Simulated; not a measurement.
# Ge2ThRu2, r2SCAN: a self-consistent calculation at fixed positions

Program: an electronic-structure code (development build), plane waves with its own PAW datasets. The cell is a known structure type with other elements put in, then strained and with its atoms displaced. It was generated, and needn't be a real material.

## Input

Lengths are in Å, energies in eV and positions fractional. Keys for the starting density, mixing and convergence are left out.

```yaml
crystal:
  lattice:
    - [0.000543, 4.213365, 0.005751]
    - [4.223273, 0.000543, 0.002984]
    - [2.108366, 2.100127, -5.056116]
  atoms:
    - { symbol: Ge, position: [0.366275, 0.371807, 0.269204] }
    - { symbol: Ge, position: [0.611256, 0.622859, 0.791638] }
    - { symbol: Th, position: [0.017056, 0.026798, 0.974183] }
    - { symbol: Ru, position: [0.799943, 0.285954, 0.411472] }
    - { symbol: Ru, position: [0.250102, 0.714877, 0.444528] }
kpoints:
  mp_grid: { grid: [5, 5, 4], shift: [0.0, 0.5, 0.0] }
magnetization:
  spin_polarized: false
scf:
  occupations: { method: fermi_dirac, width: 0.092 }
  lower_state_search: "off"
hamiltonian:
  pseudopotentials: { kind: paw }
  xc: r2scan
basis:
  ecutwfc: 500
```

## Result

- Free energy: -33632.0427 eV per cell, -6726.4085 eV per atom (its zero depends on the PAW datasets)
- Energy extrapolated to zero smearing: -33631.9954 eV per cell
- Valence electrons: 72
- k-points at the start of the run: 51
- Spin: not polarised

Electrons near each atom are the smooth valence density's integral over a sphere (radii in Å: Ge 1.40, Th 1.40, Ru 1.40). The spheres may overlap, only waves up to 11 Å⁻¹ are summed, and the values aren't ionic charges.

| Atom | Electrons |
|---|---|
| Ge 1 | 14.55 |
| Ge 2 | 13.18 |
| Th 3 | 8.52 |
| Ru 4 | 15.52 |
| Ru 5 | 15.60 |

Long-wave Fourier components of the smooth valence density, as the integral over the cell of the density times exp(-iG·r), in electrons:

| h k l | d, Å | Re | Im |
|---|---|---|---|
| 0 0 1 | 5.061 | -14.5 | -10.7 |
| 0 1 0 | 3.900 | -15.0 | -1.22 |
| 0 1 1 | 3.896 | -8.02 | 4.05 |
| 1 0 0 | 3.893 | -6.30 | -2.30 |
| 1 0 1 | 3.886 | -11.6 | 1.89 |
| 1 1 1 | 2.983 | 5.09 | -7.87 |
| 1 -1 0 | 2.982 | 3.95 | 4.32 |
| 0 1 -1 | 2.638 | 19.1 | -0.89 |
| 1 0 -1 | 2.637 | 10.2 | 4.82 |
| 0 1 2 | 2.634 | 12.5 | -3.63 |
| 1 0 2 | 2.630 | 12.5 | -3.39 |
| 1 1 0 | 2.573 | 17.9 | -3.11 |
| 1 -1 -1 | 2.570 | 17.6 | -9.34 |
| 1 -1 1 | 2.568 | 18.9 | 5.19 |

This state isn't known to be the ground state.
